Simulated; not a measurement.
# BeTe, ωPBEh: a self-consistent calculation at fixed positions

Program: an electronic-structure code (development build), plane waves with its own PAW datasets. The cell is a known structure type with other elements put in, then strained and with its atoms displaced. It was generated, and needn't be a real material.

## Input

Lengths are in Å, energies in eV and positions fractional. Keys for the starting density, mixing and convergence are left out.

```yaml
crystal:
  lattice:
    - [3.455772, -0.045777, -0.008725]
    - [-0.045777, 3.419955, -0.070582]
    - [-0.008725, -0.070582, 3.370582]
  atoms:
    - { symbol: Be, position: [0.981079, 0.014323, 0.987078] }
    - { symbol: Te, position: [0.476665, 0.532698, 0.505702] }
kpoints:
  mp_grid: { grid: [3, 3, 3], shift: [0, 0, 0] }
magnetization:
  spin_polarized: false
scf:
  occupations: { method: fermi_dirac }
hamiltonian:
  pseudopotentials: { kind: paw }
  xc: wpbeh
basis:
  ecutwfc: 420
```

## Result

The hybrid ran on the mesh above. Its free energy and density were then corrected to a 5×5×5 mesh, by adding the change that a PBE run showed between the two meshes.

- Free energy: -7071.9926 eV per cell, -3535.9963 eV per atom (its zero depends on the PAW datasets)
- Valence electrons: 18
- k-points at the start of the run: 14
- Spin: not polarised

Electrons near each atom are the smooth valence density's integral over a sphere (radii in Å: Be 1.31, Te 1.40). The spheres may overlap, only waves up to 11 Å⁻¹ are summed, and the values aren't ionic charges.

| Atom | Electrons |
|---|---|
| Be 1 | 1.31 |
| Te 2 | 14.02 |

Long-wave Fourier components of the smooth valence density, as its integral over the cell times exp(-iG·r), in electrons:

| h k l | d, Å | Re | Im |
|---|---|---|---|
| 1 0 0 | 3.455 | -9.70 | -1.45 |
| 0 1 0 | 3.417 | -9.54 | 2.07 |
| 0 0 1 | 3.368 | -9.67 | 0.43 |
| 1 -1 0 | 2.463 | 7.36 | 2.67 |
| 0 1 -1 | 2.450 | 7.69 | -1.32 |
| 1 0 -1 | 2.419 | 7.53 | 1.36 |
| 1 0 1 | 2.405 | 7.56 | 0.86 |
| 1 1 0 | 2.397 | 7.55 | -0.43 |
| 0 1 1 | 2.350 | 7.17 | -1.73 |
| 1 -1 1 | 2.013 | -5.75 | -1.88 |
| 1 1 -1 | 1.985 | -5.95 | 0.14 |
| 1 -1 -1 | 1.964 | -5.46 | -2.21 |
| 1 1 1 | 1.923 | -5.73 | 0.53 |
| 2 0 0 | 1.727 | 4.53 | 1.37 |

This state isn't known to be the ground state.
